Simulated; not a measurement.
# AsAg2I4Au, a composed functional: a self-consistent calculation at fixed positions

Program: an electronic-structure code (development build), plane waves with its own PAW datasets. The cell is a crystal's, with a point defect. It was generated, and needn't be a real material.

## Input

Lengths are in Å, energies in eV and positions fractional. Keys for the starting density, mixing and convergence are left out.

```yaml
crystal:
  lattice:
    - [6.41185, 0.009896, 0.003977]
    - [0.009896, 6.404222, 0.016755]
    - [0.003977, 0.016755, 6.408745]
  atoms:
    - { symbol: As, position: [0.995969, 0.008347, 0.004388] }
    - { symbol: Ag, position: [0.01297, 0.501014, 0.501982] }
    - { symbol: Ag, position: [0.496162, 0.998114, 0.49216] }
    - { symbol: I, position: [0.265876, 0.276004, 0.207452] }
    - { symbol: I, position: [0.267325, 0.725231, 0.762266] }
    - { symbol: I, position: [0.71953, 0.726363, 0.216407] }
    - { symbol: I, position: [0.729786, 0.260665, 0.784755] }
    - { symbol: Au, position: [0.269797, 0.679349, 0.202436] }
kpoints:
  mp_grid: { grid: [2, 2, 2], shift: [0, 0, 0] }
magnetization:
  spin_polarized: false
scf:
  occupations: { method: fermi_dirac }
hamiltonian:
  pseudopotentials: { kind: paw }
  xc:
    exchange: pbe
    correlation: pbe
    exx: { coeff: 0.443, omega: 0.144 }
basis:
  ecutwfc: 420
```

## Result

The hybrid ran on the mesh above. Its free energy and density were then corrected to a 3×3×3 mesh, by adding the change that a PBE run showed between the two meshes.

- Free energy: -63288.9003 eV per cell, -7911.1125 eV per atom (its zero depends on the PAW datasets)
- Valence electrons: 140
- k-points at the start of the run: 8
- Spin: not polarised

Electrons near each atom are the smooth valence density's integral over a sphere (radii in Å: As 1.40, Ag 1.40, I 1.40, Au 1.40). The spheres may overlap, only waves up to 11 Å⁻¹ are summed, and the values aren't ionic charges.

| Atom | Electrons |
|---|---|
| As 1 | 13.69 |
| Ag 2 | 17.99 |
| Ag 3 | 17.94 |
| I 4 | 15.15 |
| I 5 | 15.11 |
| I 6 | 15.08 |
| I 7 | 15.10 |
| Au 8 | 17.90 |

Long-wave Fourier components of the smooth valence density, as its integral over the cell times exp(-iG·r), in electrons:

| h k l | d, Å | Re | Im |
|---|---|---|---|
| 1 0 0 | 6.412 | 3.45 | -18.5 |
| 0 0 1 | 6.409 | -4.49 | -16.7 |
| 0 1 0 | 6.404 | -1.79 | 14.8 |
| 0 1 1 | 4.542 | 22.2 | 6.49 |
| 1 1 0 | 4.538 | -3.28 | 5.68 |
| 1 0 1 | 4.535 | -3.87 | 1.67 |
| 1 0 -1 | 4.530 | 24.3 | -4.41 |
| 1 -1 0 | 4.524 | -31.3 | 12.4 |
| 0 1 -1 | 4.518 | -4.38 | -5.45 |
| 1 1 1 | 3.712 | 43.8 | 33.4 |
| 1 -1 -1 | 3.701 | 31.2 | 36.4 |
| 1 1 -1 | 3.696 | 39.8 | -32.5 |
| 1 -1 1 | 3.691 | 46.0 | -32.1 |
| 2 0 0 | 3.206 | -16.4 | -0.29 |

This state isn't known to be the ground state.
